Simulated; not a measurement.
# Ni2Na4O4, BLYP: a self-consistent calculation at fixed positions

Program: an electronic-structure code (development build), plane waves with its own PAW datasets. The cell is strained, with displaced atoms. It was generated, and needn't be a real material.

## Input

Lengths are in Å, energies in eV and positions fractional. Keys for the starting density, mixing and convergence are left out.

```yaml
crystal:
  lattice:
    - [2.925507, 0.026774, -0.045669]
    - [1.414618, -5.331722, -0.006578]
    - [0.134092, 0.026549, -8.23353]
  atoms:
    - { symbol: Ni, position: [0.160658, 0.764453, 0.985404] }
    - { symbol: Ni, position: [0.892461, 0.199108, 0.485325] }
    - { symbol: Na, position: [0.394526, 0.211717, 0.156483] }
    - { symbol: Na, position: [0.595767, 0.798209, 0.640091] }
    - { symbol: Na, position: [0.105936, 0.716885, 0.350361] }
    - { symbol: Na, position: [0.867794, 0.277136, 0.854465] }
    - { symbol: O, position: [0.497437, 0.044789, 0.409221] }
    - { symbol: O, position: [0.562698, 0.931171, 0.913532] }
    - { symbol: O, position: [0.291392, 0.431214, 0.599637] }
    - { symbol: O, position: [0.721398, 0.558481, 0.109278] }
kpoints:
  mp_grid: { grid: [6, 4, 3], shift: [0.5, 0.5, 0.5] }
magnetization:
  spin_polarized: false
scf:
  occupations: { method: fermi_dirac }
  lower_state_search: "off"
hamiltonian:
  pseudopotentials: { kind: paw }
  xc: blyp
basis:
  ecutwfc: 420
```

## Result

- Free energy: -19933.3401 eV per cell, -1993.3340 eV per atom (its zero depends on the PAW datasets)
- Energy extrapolated to zero smearing: -19933.3207 eV per cell
- Valence electrons: 96
- k-points at the start of the run: 36
- Spin: not polarised

Electrons near each atom are the smooth valence density's integral over a sphere (radii in Å: Ni 1.38, Na 1.40, O 0.95). The spheres may overlap, only waves up to 11 Å⁻¹ are summed, and the values aren't ionic charges.

| Atom | Electrons |
|---|---|
| Ni 1 | 18.28 |
| Ni 2 | 18.37 |
| Na 3 | 8.46 |
| Na 4 | 8.43 |
| Na 5 | 8.40 |
| Na 6 | 8.35 |
| O 7 | 5.78 |
| O 8 | 5.72 |
| O 9 | 5.53 |
| O 10 | 5.56 |

Long-wave Fourier components of the smooth valence density, as its integral over the cell times exp(-iG·r), in electrons:

| h k l | d, Å | Re | Im |
|---|---|---|---|
| 0 0 1 | 8.230 | -0.66 | -1.07 |
| 0 1 0 | 5.344 | 7.89 | 1.03 |
| 0 1 -1 | 4.494 | -1.90 | 18.8 |
| 0 1 1 | 4.470 | -5.84 | 19.3 |
| 0 0 2 | 4.115 | 28.8 | 4.87 |
| 0 1 -2 | 3.270 | 7.49 | -9.74 |
| 0 1 2 | 3.251 | 6.54 | 13.2 |
| 1 0 0 | 2.833 | 6.02 | -0.75 |
| 1 1 0 | 2.808 | 9.32 | 0.50 |
| 0 0 3 | 2.743 | -0.87 | 2.62 |
| 1 0 1 | 2.706 | -9.52 | -11.0 |
| 1 1 1 | 2.681 | 10.9 | 4.80 |
| 0 2 0 | 2.672 | -33.2 | -3.74 |
| 1 0 -1 | 2.653 | 4.58 | -9.57 |

This state isn't known to be the ground state.
